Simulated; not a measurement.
# Te4Au2I2, a composed functional: a self-consistent calculation at fixed positions

Program: an electronic-structure code (development build), plane waves with its own PAW datasets. The cell is strained, with displaced atoms. It was generated, and needn't be a real material.

## Input

Lengths are in Å, energies in eV and positions fractional. Keys for the starting density, mixing and convergence are left out.

```yaml
crystal:
  lattice:
    - [4.085064, -0.099727, -0.065162]
    - [-0.309286, 12.507012, -0.053935]
    - [-0.076167, -0.020328, 4.689958]
  atoms:
    - { symbol: Te, position: [0.543194, 0.089521, 0.132111] }
    - { symbol: Te, position: [0.4934, 0.432437, 0.209768] }
    - { symbol: Te, position: [0.496332, 0.904462, 0.849516] }
    - { symbol: Te, position: [0.54858, 0.580386, 0.828694] }
    - { symbol: Au, position: [0.9312, 0.00648, 0.510068] }
    - { symbol: Au, position: [0.988096, 0.495481, 0.547603] }
    - { symbol: I, position: [0.96741, 0.24102, 0.707522] }
    - { symbol: I, position: [0.003961, 0.73964, 0.257273] }
kpoints:
  mp_grid: { grid: [5, 2, 4], shift: [0.5, 0.5, 0.5] }
magnetization:
  spin_polarized: false
scf:
  occupations: { method: fermi_dirac }
  lower_state_search: "off"
hamiltonian:
  pseudopotentials: { kind: paw }
  xc: { exchange: r2scan, correlation: pbe }
basis:
  ecutwfc: 500
```

## Result

- Free energy: -69355.4768 eV per cell, -8669.4346 eV per atom (its zero depends on the PAW datasets)
- Energy extrapolated to zero smearing: -69355.4456 eV per cell
- Valence electrons: 136
- k-points at the start of the run: 20
- Spin: not polarised

Electrons near each atom are the smooth valence density's integral over a sphere (radii in Å: Te 1.40, Au 1.40, I 1.40). The spheres may overlap, only waves up to 11 Å⁻¹ are summed, and the values aren't ionic charges.

| Atom | Electrons |
|---|---|
| Te 1 | 14.03 |
| Te 2 | 14.16 |
| Te 3 | 14.02 |
| Te 4 | 14.16 |
| Au 5 | 17.81 |
| Au 6 | 17.99 |
| I 7 | 15.08 |
| I 8 | 15.08 |

Long-wave Fourier components of the smooth valence density, as its integral over the cell times exp(-iG·r), in electrons:

| h k l | d, Å | Re | Im |
|---|---|---|---|
| 0 1 0 | 12.495 | -1.89 | 0.31 |
| 0 2 0 | 6.248 | 31.3 | -4.89 |
| 0 0 1 | 4.688 | -9.55 | 4.80 |
| 0 1 -1 | 4.404 | -1.53 | 5.01 |
| 0 1 1 | 4.375 | 9.73 | 4.99 |
| 0 3 0 | 4.165 | -7.74 | -2.64 |
| 1 0 0 | 4.080 | 7.15 | 15.2 |
| 1 -1 0 | 3.936 | -3.20 | 6.64 |
| 1 1 0 | 3.823 | 2.74 | 3.00 |
| 0 2 -1 | 3.768 | -13.2 | -5.35 |
| 0 2 1 | 3.732 | -12.9 | 0.92 |
| 1 -2 0 | 3.496 | -24.1 | 10.1 |
| 1 2 0 | 3.341 | -11.1 | 3.86 |
| 0 3 -1 | 3.129 | 49.0 | 6.70 |

This state isn't known to be the ground state.
